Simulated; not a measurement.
# Eu2Ag2P2F2, PBE: a self-consistent calculation at fixed positions

Program: an electronic-structure code (development build), plane waves with its own PAW datasets. The cell is a known structure type with other elements put in, then strained and with its atoms displaced. It was generated, and needn't be a real material.

## Input

Lengths are in Å, energies in eV and positions fractional. Keys for the starting density, mixing and convergence are left out.

```yaml
crystal:
  lattice:
    - [4.105309, -0.002552, -0.002856]
    - [-0.002552, 4.102298, 0.003362]
    - [-0.006344, 0.007468, 9.14122]
  atoms:
    - { symbol: Eu, position: [0.482299, 0.974023, 0.165252] }
    - { symbol: Eu, position: [0.035432, 0.46158, 0.847785] }
    - { symbol: Ag, position: [0.98878, 0.932991, 0.518896] }
    - { symbol: Ag, position: [0.477624, 0.480951, 0.529751] }
    - { symbol: P, position: [0.933616, 0.507189, 0.355921] }
    - { symbol: P, position: [0.502978, 0.02172, 0.642025] }
    - { symbol: F, position: [0.998034, 0.969994, 0.998382] }
    - { symbol: F, position: [0.528251, 0.51049, 0.039218] }
kpoints:
  mp_grid: { grid: [5, 5, 2], shift: [0.0, 0.5, 0.5] }
magnetization:
  spin_polarized: false
scf:
  occupations: { method: fermi_dirac }
  lower_state_search: "off"
hamiltonian:
  pseudopotentials: { kind: paw }
  xc: pbe
basis:
  ecutwfc: 420
```

## Result

- Free energy: -35834.5837 eV per cell, -4479.3230 eV per atom (its zero depends on the PAW datasets)
- Energy extrapolated to zero smearing: -35833.7207 eV per cell
- Valence electrons: 96
- k-points at the start of the run: 25
- Spin: not polarised

Electrons near each atom are the smooth valence density's integral over a sphere (radii in Å: Eu 1.40, Ag 1.40, P 1.39, F 0.96). The spheres may overlap, only waves up to 11 Å⁻¹ are summed, and the values aren't ionic charges.

| Atom | Electrons |
|---|---|
| Eu 1 | 14.69 |
| Eu 2 | 14.65 |
| Ag 3 | 18.46 |
| Ag 4 | 18.52 |
| P 5 | 4.58 |
| P 6 | 5.05 |
| F 7 | 6.71 |
| F 8 | 6.72 |

Long-wave Fourier components of the smooth valence density, as its integral over the cell times exp(-iG·r), in electrons:

| h k l | d, Å | Re | Im |
|---|---|---|---|
| 0 0 1 | 9.141 | -11.0 | 3.16 |
| 0 0 2 | 4.571 | 29.5 | -11.5 |
| 1 0 0 | 4.105 | -0.25 | -2.62 |
| 0 1 0 | 4.102 | -1.16 | 4.72 |
| 1 0 -1 | 3.747 | -1.52 | -16.1 |
| 0 1 1 | 3.745 | 4.37 | -17.2 |
| 1 0 1 | 3.743 | 3.16 | 14.7 |
| 0 1 -1 | 3.740 | -3.51 | 11.0 |
| 1 0 -2 | 3.056 | 2.46 | -24.1 |
| 0 1 2 | 3.055 | 2.78 | -11.3 |
| 1 0 2 | 3.052 | 3.30 | 26.5 |
| 0 1 -2 | 3.050 | -5.46 | 21.4 |
| 0 0 3 | 3.047 | -29.0 | 10.1 |
| 1 -1 0 | 2.904 | 13.6 | -1.80 |

This state isn't known to be the ground state.
